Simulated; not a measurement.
# O6Li2I2, a composed functional: a self-consistent calculation at fixed positions

Program: an electronic-structure code (development build), plane waves with its own PAW datasets. The cell matches entry 2310421 of the Crystallography Open Database, at 0.989 times its volume per atom.

## Input

Lengths are in Å, energies in eV and positions fractional. Keys for the starting density, mixing and convergence are left out.

```yaml
crystal:
  lattice:
    - [5.45752, 0.0, 0.0]
    - [-2.72876, 4.726354, 0.0]
    - [0.0, 0.0, 5.150672]
  atoms:
    - { symbol: O, position: [0.3425, 0.094, 0.9152] }
    - { symbol: O, position: [0.2485, 0.3425, 0.4152] }
    - { symbol: O, position: [0.906, 0.2485, 0.9152] }
    - { symbol: O, position: [0.6575, 0.906, 0.4152] }
    - { symbol: O, position: [0.7515, 0.6575, 0.9152] }
    - { symbol: O, position: [0.094, 0.7515, 0.4152] }
    - { symbol: Li, position: [0.0, 0.0, 0.661] }
    - { symbol: Li, position: [0.0, 0.0, 0.161] }
    - { symbol: I, position: [0.3333, 0.6667, 0.25] }
    - { symbol: I, position: [0.6666, 0.3333, 0.75] }
kpoints:
  mp_grid: { grid: [4, 4, 4], shift: [0.0, 0.0, 0.0] }
magnetization:
  spin_polarized: false
scf:
  occupations: { method: fermi_dirac }
  lower_state_search: "off"
hamiltonian:
  pseudopotentials: { kind: paw }
  xc:
    exchange: { pbe: { weight: 1.0, kappa: 0.636, mu: 0.2182 } }
    correlation: lda
basis:
  ecutwfc: 420
```

## Result

- Free energy: -18989.9959 eV per cell, -1898.9996 eV per atom (its zero depends on the PAW datasets)
- Energy extrapolated to zero smearing: -18989.9959 eV per cell
- Valence electrons: 76
- k-points at the start of the run: 36
- Spin: not polarised

Electrons near each atom are the smooth valence density's integral over a sphere (radii in Å: O 0.95, Li 1.40, I 1.40). The spheres may overlap, only waves up to 11 Å⁻¹ are summed, and the values aren't ionic charges.

| Atom | Electrons |
|---|---|
| O 1 | 5.79 |
| O 2 | 5.79 |
| O 3 | 5.79 |
| O 4 | 5.79 |
| O 5 | 5.79 |
| O 6 | 5.79 |
| Li 7 | 3.24 |
| Li 8 | 3.25 |
| I 9 | 16.11 |
| I 10 | 16.11 |

Long-wave Fourier components of the smooth valence density, as its integral over the cell times exp(-iG·r), in electrons:

| h k l | d, Å | Re | Im |
|---|---|---|---|
| 0 1 0 | 4.726 | -5.24 | 0.00 |
| 1 0 0 | 4.726 | -5.25 | 0.00 |
| 1 -1 0 | 4.726 | -5.25 | 0.00 |
| 0 1 1 | 3.482 | 22.6 | -5.98 |
| 0 1 -1 | 3.482 | -22.6 | -5.98 |
| 1 0 1 | 3.482 | -22.6 | 5.98 |
| 1 0 -1 | 3.482 | 22.6 | 5.99 |
| 1 -1 1 | 3.482 | 22.6 | -5.98 |
| 1 -1 -1 | 3.482 | -22.6 | -5.99 |
| 1 1 0 | 2.729 | 11.6 | 0.01 |
| 1 -2 0 | 2.729 | 11.6 | 0.01 |
| 2 -1 0 | 2.729 | 11.6 | 0.01 |
| 0 0 2 | 2.575 | -7.12 | 17.9 |
| 1 1 1 | 2.411 | 6.87 | -11.4 |

This state isn't known to be the ground state.
